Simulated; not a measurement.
# Cl4Ag4Se4Hg4, a composed functional: a self-consistent calculation at fixed positions

Program: an electronic-structure code (development build), plane waves with its own PAW datasets. The cell is a known structure type with other elements put in, at an estimated volume. It was generated, and needn't be a real material.

## Input

Lengths are in Å, energies in eV and positions fractional. Keys for the starting density, mixing and convergence are left out.

```yaml
crystal:
  lattice:
    - [10.170462, 0.0, 0.0]
    - [0.0, 4.299091, 0.0]
    - [0.0, 0.0, 9.228291]
  atoms:
    - { symbol: Cl, position: [0.25, 0.0, 0.4623] }
    - { symbol: Cl, position: [0.75, 0.0, 0.5377] }
    - { symbol: Ag, position: [0.0925, 0.0, 0.2163] }
    - { symbol: Ag, position: [0.4075, 0.0, 0.2163] }
    - { symbol: Ag, position: [0.5925, 0.0, 0.7837] }
    - { symbol: Ag, position: [0.9075, 0.0, 0.7837] }
    - { symbol: Cl, position: [0.25, 0.0, 0.0188] }
    - { symbol: Cl, position: [0.75, 0.0, 0.9812] }
    - { symbol: Se, position: [0.0078, 0.5, 0.7659] }
    - { symbol: Se, position: [0.4922, 0.5, 0.7659] }
    - { symbol: Se, position: [0.5078, 0.5, 0.2341] }
    - { symbol: Se, position: [0.9922, 0.5, 0.2341] }
    - { symbol: Hg, position: [0.25, 0.5, 0.78217] }
    - { symbol: Hg, position: [0.75, 0.5, 0.21783] }
    - { symbol: Hg, position: [0.0, 0.5, 0.5] }
    - { symbol: Hg, position: [0.5, 0.5, 0.5] }
kpoints:
  mp_grid: { grid: [2, 4, 2], shift: [0.5, 0.0, 0.5] }
magnetization:
  spin_polarized: false
scf:
  occupations: { method: fermi_dirac }
  lower_state_search: "off"
hamiltonian:
  pseudopotentials: { kind: paw }
  xc: { exchange: { b88: 0.27, pbe: 0.73 }, correlation: lyp }
basis:
  ecutwfc: 420
```

## Result

- Free energy: -111829.0159 eV per cell, -6989.3135 eV per atom (its zero depends on the PAW datasets)
- Energy extrapolated to zero smearing: -111829.0156 eV per cell
- Valence electrons: 248
- k-points at the start of the run: 3
- Spin: not polarised

Electrons near each atom are the smooth valence density's integral over a sphere (radii in Å: Cl 1.28, Ag 1.40, Se 1.40, Hg 1.40). The spheres may overlap, only waves up to 11 Å⁻¹ are summed, and the values aren't ionic charges.

| Atom | Electrons |
|---|---|
| Cl 1 | 6.18 |
| Cl 2 | 6.18 |
| Ag 3 | 18.26 |
| Ag 4 | 18.26 |
| Ag 5 | 18.26 |
| Ag 6 | 18.26 |
| Cl 7 | 6.28 |
| Cl 8 | 6.28 |
| Se 9 | 15.36 |
| Se 10 | 15.36 |
| Se 11 | 15.36 |
| Se 12 | 15.36 |
| Hg 13 | 18.61 |
| Hg 14 | 18.61 |
| Hg 15 | 18.62 |
| Hg 16 | 18.62 |

Long-wave Fourier components of the smooth valence density, as its integral over the cell times exp(-iG·r), in electrons:

| h k l | d, Å | Re | Im |
|---|---|---|---|
| 0 0 1 | 9.228 | -8.64 | 0.00 |
| 1 0 1 | 6.834 | -3.51 | 0.00 |
| 1 0 -1 | 6.834 | 3.51 | 0.00 |
| 2 0 0 | 5.085 | 58.2 | 0.00 |
| 0 0 2 | 4.614 | -87.3 | 0.00 |
| 2 0 1 | 4.454 | -27.7 | 0.00 |
| 2 0 -1 | 4.454 | -27.7 | 0.00 |
| 0 1 0 | 4.299 | -32.6 | 0.00 |
| 1 0 2 | 4.202 | 1.13 | 0.00 |
| 1 0 -2 | 4.202 | -1.13 | 0.00 |
| 0 1 1 | 3.897 | 31.3 | 0.00 |
| 0 1 -1 | 3.897 | 31.3 | 0.00 |
| 1 1 1 | 3.639 | -64.0 | 0.00 |
| 1 1 -1 | 3.639 | 64.0 | 0.00 |

This state isn't known to be the ground state.
